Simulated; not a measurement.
# Pr2Sn3Si4, r2SCAN: a self-consistent calculation at fixed positions

Program: an electronic-structure code (development build), plane waves with its own PAW datasets. The cell is a crystal's, with a point defect. It was generated, and needn't be a real material.

## Input

Lengths are in Å, energies in eV and positions fractional. Keys for the starting density, mixing and convergence are left out.

```yaml
crystal:
  lattice:
    - [-2.292422, 6.700851, 5.38853]
    - [4.529821, 0.03107, -0.062398]
    - [2.354561, 2.266079, -5.403367]
  atoms:
    - { symbol: Pr, position: [0.999441, 0.002956, 0.012322] }
    - { symbol: Pr, position: [0.487738, 0.961131, 0.503626] }
    - { symbol: Sn, position: [0.174533, 0.404454, 0.427741] }
    - { symbol: Sn, position: [0.326469, 0.626173, 0.068902] }
    - { symbol: Sn, position: [0.806467, 0.587617, 0.561401] }
    - { symbol: Si, position: [0.37317, 0.223974, 0.910463] }
    - { symbol: Si, position: [0.883612, 0.258797, 0.393996] }
    - { symbol: Si, position: [0.115677, 0.754338, 0.646567] }
    - { symbol: Si, position: [0.615442, 0.738603, 0.098625] }
kpoints:
  mp_grid: { grid: [2, 4, 3], shift: [0.0, 0.0, 0.5] }
magnetization:
  spin_polarized: false
scf:
  occupations: { method: fermi_dirac, width: 0.0844 }
  lower_state_search: standard
hamiltonian:
  pseudopotentials: { kind: paw }
  xc: r2scan
basis:
  ecutwfc: 500
```

## Result

- Free energy: -34564.2643 eV per cell, -3840.4738 eV per atom (its zero depends on the PAW datasets)
- Energy extrapolated to zero smearing: -34563.9721 eV per cell
- Valence electrons: 84
- k-points at the start of the run: 14
- Spin: not polarised

Electrons near each atom are the smooth valence density's integral over a sphere (radii in Å: Pr 1.40, Sn 1.40, Si 1.40). The spheres may overlap, only waves up to 11 Å⁻¹ are summed, and the values aren't ionic charges.

| Atom | Electrons |
|---|---|
| Pr 1 | 10.37 |
| Pr 2 | 10.36 |
| Sn 3 | 12.54 |
| Sn 4 | 12.65 |
| Sn 5 | 12.46 |
| Si 6 | 3.27 |
| Si 7 | 3.35 |
| Si 8 | 3.32 |
| Si 9 | 3.13 |

Long-wave Fourier components of the smooth valence density, as its integral over the cell times exp(-iG·r), in electrons:

| h k l | d, Å | Re | Im |
|---|---|---|---|
| 1 0 0 | 8.265 | 4.56 | -11.8 |
| 0 0 1 | 5.601 | -9.93 | -5.80 |
| 1 0 -1 | 5.367 | 7.92 | -10.8 |
| 1 -1 -1 | 4.214 | -2.00 | 7.05 |
| 1 0 1 | 4.141 | -8.50 | -7.74 |
| 2 0 0 | 4.132 | -3.18 | 7.96 |
| 0 1 0 | 4.132 | -8.60 | 8.57 |
| 0 1 1 | 4.013 | 7.32 | 8.22 |
| 1 -1 0 | 3.935 | 0.10 | 10.6 |
| 2 0 -1 | 3.868 | 8.85 | 5.53 |
| 2 -1 -1 | 3.540 | -9.82 | 2.79 |
| 1 1 0 | 3.495 | -6.30 | -1.34 |
| 1 1 1 | 3.208 | 32.3 | 2.23 |
| 2 -1 0 | 3.164 | 31.9 | -0.27 |

This state isn't known to be the ground state.
